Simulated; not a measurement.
# Ta2Tl2, r2SCAN: a self-consistent calculation at fixed positions

Program: an electronic-structure code (development build), plane waves with its own PAW datasets. The cell is a known structure type with other elements put in, then strained and with its atoms displaced. It was generated, and needn't be a real material.

## Input

Lengths are in Å, energies in eV and positions fractional. Keys for the starting density, mixing and convergence are left out.

```yaml
crystal:
  lattice:
    - [4.413688, 0.00889, 0.018021]
    - [-2.199145, 3.861659, -0.004951]
    - [0.025649, 0.006672, 6.281705]
  atoms:
    - { symbol: Ta, position: [0.007852, 0.028833, 0.977814] }
    - { symbol: Ta, position: [0.970274, 0.930968, 0.495355] }
    - { symbol: Tl, position: [0.313966, 0.707363, 0.24207] }
    - { symbol: Tl, position: [0.679821, 0.261475, 0.749715] }
kpoints:
  mp_grid: { grid: [5, 5, 3], shift: [0.5, 0.0, 0.5] }
magnetization:
  spin_polarized: false
scf:
  occupations: { method: fermi_dirac }
  lower_state_search: "off"
hamiltonian:
  pseudopotentials: { kind: paw }
  xc: r2scan
basis:
  ecutwfc: 500
```

## Result

- Free energy: -42800.2915 eV per cell, -10700.0729 eV per atom (its zero depends on the PAW datasets)
- Energy extrapolated to zero smearing: -42800.2314 eV per cell
- Valence electrons: 52
- k-points at the start of the run: 38
- Spin: not polarised

Electrons near each atom are the smooth valence density's integral over a sphere (radii in Å: Ta 1.40, Tl 1.40). The spheres may overlap, only waves up to 11 Å⁻¹ are summed, and the values aren't ionic charges.

| Atom | Electrons |
|---|---|
| Ta 1 | 10.89 |
| Ta 2 | 10.85 |
| Tl 3 | 11.49 |
| Tl 4 | 11.56 |

Long-wave Fourier components of the smooth valence density, as its integral over the cell times exp(-iG·r), in electrons:

| h k l | d, Å | Re | Im |
|---|---|---|---|
| 0 0 1 | 6.282 | 0.43 | 1.21 |
| 0 1 0 | 3.866 | 12.8 | 1.71 |
| 1 0 0 | 3.840 | 9.30 | 0.99 |
| 1 -1 0 | 3.826 | 1.88 | 0.19 |
| 0 1 1 | 3.296 | 15.6 | -1.62 |
| 0 1 -1 | 3.289 | -14.8 | -6.17 |
| 1 0 1 | 3.288 | -13.8 | -1.46 |
| 1 -1 1 | 3.277 | 7.93 | 3.06 |
| 1 0 -1 | 3.264 | 13.6 | -2.51 |
| 1 -1 -1 | 3.259 | -8.27 | 2.76 |
| 0 0 2 | 3.141 | -1.57 | 1.48 |
| 1 0 2 | 2.441 | 13.2 | 2.51 |
| 0 1 2 | 2.440 | 11.3 | 3.15 |
| 0 1 -2 | 2.435 | 10.0 | -0.39 |

This state isn't known to be the ground state.
